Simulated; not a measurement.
# Au8Mg4, PBEsol: a self-consistent calculation at fixed positions

Program: an electronic-structure code (development build), plane waves with its own PAW datasets. The cell is a known structure type with other elements put in, then strained and with its atoms displaced. It was generated, and needn't be a real material.

## Input

Lengths are in Å, energies in eV and positions fractional. Keys for the starting density, mixing and convergence are left out.

```yaml
crystal:
  lattice:
    - [5.432691, -0.050215, -0.005476]
    - [-2.759833, 4.82478, 0.069243]
    - [-0.008884, 0.124571, 8.991897]
  atoms:
    - { symbol: Au, position: [0.000324, 0.018166, 0.985648] }
    - { symbol: Au, position: [0.043748, 0.038504, 0.486093] }
    - { symbol: Au, position: [0.806983, 0.614549, 0.272088] }
    - { symbol: Au, position: [0.226925, 0.849024, 0.75465] }
    - { symbol: Au, position: [0.362138, 0.155158, 0.264671] }
    - { symbol: Au, position: [0.193626, 0.337743, 0.734234] }
    - { symbol: Au, position: [0.780509, 0.118772, 0.262214] }
    - { symbol: Au, position: [0.681232, 0.843662, 0.752145] }
    - { symbol: Mg, position: [0.338789, 0.665106, 0.042057] }
    - { symbol: Mg, position: [0.681135, 0.416567, 0.541827] }
    - { symbol: Mg, position: [0.37018, 0.716097, 0.432109] }
    - { symbol: Mg, position: [0.692868, 0.343386, 0.946262] }
kpoints:
  mp_grid: { grid: [4, 4, 2], shift: [0.0, 0.0, 0.0] }
magnetization:
  spin_polarized: false
scf:
  occupations: { method: fermi_dirac }
  lower_state_search: "off"
hamiltonian:
  pseudopotentials: { kind: paw }
  xc: pbesol
basis:
  ecutwfc: 420
```

## Result

- Free energy: -111706.6438 eV per cell, -9308.8870 eV per atom (its zero depends on the PAW datasets)
- Energy extrapolated to zero smearing: -111706.5547 eV per cell
- Valence electrons: 192
- k-points at the start of the run: 20
- Spin: not polarised

Electrons near each atom are the smooth valence density's integral over a sphere (radii in Å: Au 1.40, Mg 1.40). The spheres may overlap, only waves up to 11 Å⁻¹ are summed, and the values aren't ionic charges.

| Atom | Electrons |
|---|---|
| Au 1 | 17.90 |
| Au 2 | 18.04 |
| Au 3 | 17.99 |
| Au 4 | 17.95 |
| Au 5 | 18.19 |
| Au 6 | 17.94 |
| Au 7 | 18.10 |
| Au 8 | 18.02 |
| Mg 9 | 8.73 |
| Mg 10 | 8.87 |
| Mg 11 | 8.85 |
| Mg 12 | 8.71 |

Long-wave Fourier components of the smooth valence density, as its integral over the cell times exp(-iG·r), in electrons:

| h k l | d, Å | Re | Im |
|---|---|---|---|
| 0 0 1 | 8.989 | -6.21 | -0.54 |
| 0 1 0 | 4.798 | 30.7 | -2.09 |
| 1 -1 0 | 4.765 | 24.7 | -1.16 |
| 1 0 0 | 4.691 | 13.2 | 0.12 |
| 0 0 2 | 4.495 | -33.7 | 16.0 |
| 0 1 1 | 4.282 | -14.6 | 0.81 |
| 1 -1 -1 | 4.236 | 15.7 | -0.39 |
| 0 1 -1 | 4.185 | 17.5 | 1.65 |
| 1 -1 1 | 4.184 | -25.2 | 11.5 |
| 1 0 1 | 4.179 | 24.3 | 6.16 |
| 1 0 -1 | 4.138 | -21.2 | -2.42 |
| 0 1 2 | 3.326 | -4.79 | 6.15 |
| 1 -1 -2 | 3.295 | 4.50 | 0.99 |
| 1 0 2 | 3.265 | 8.90 | -1.05 |

This state isn't known to be the ground state.
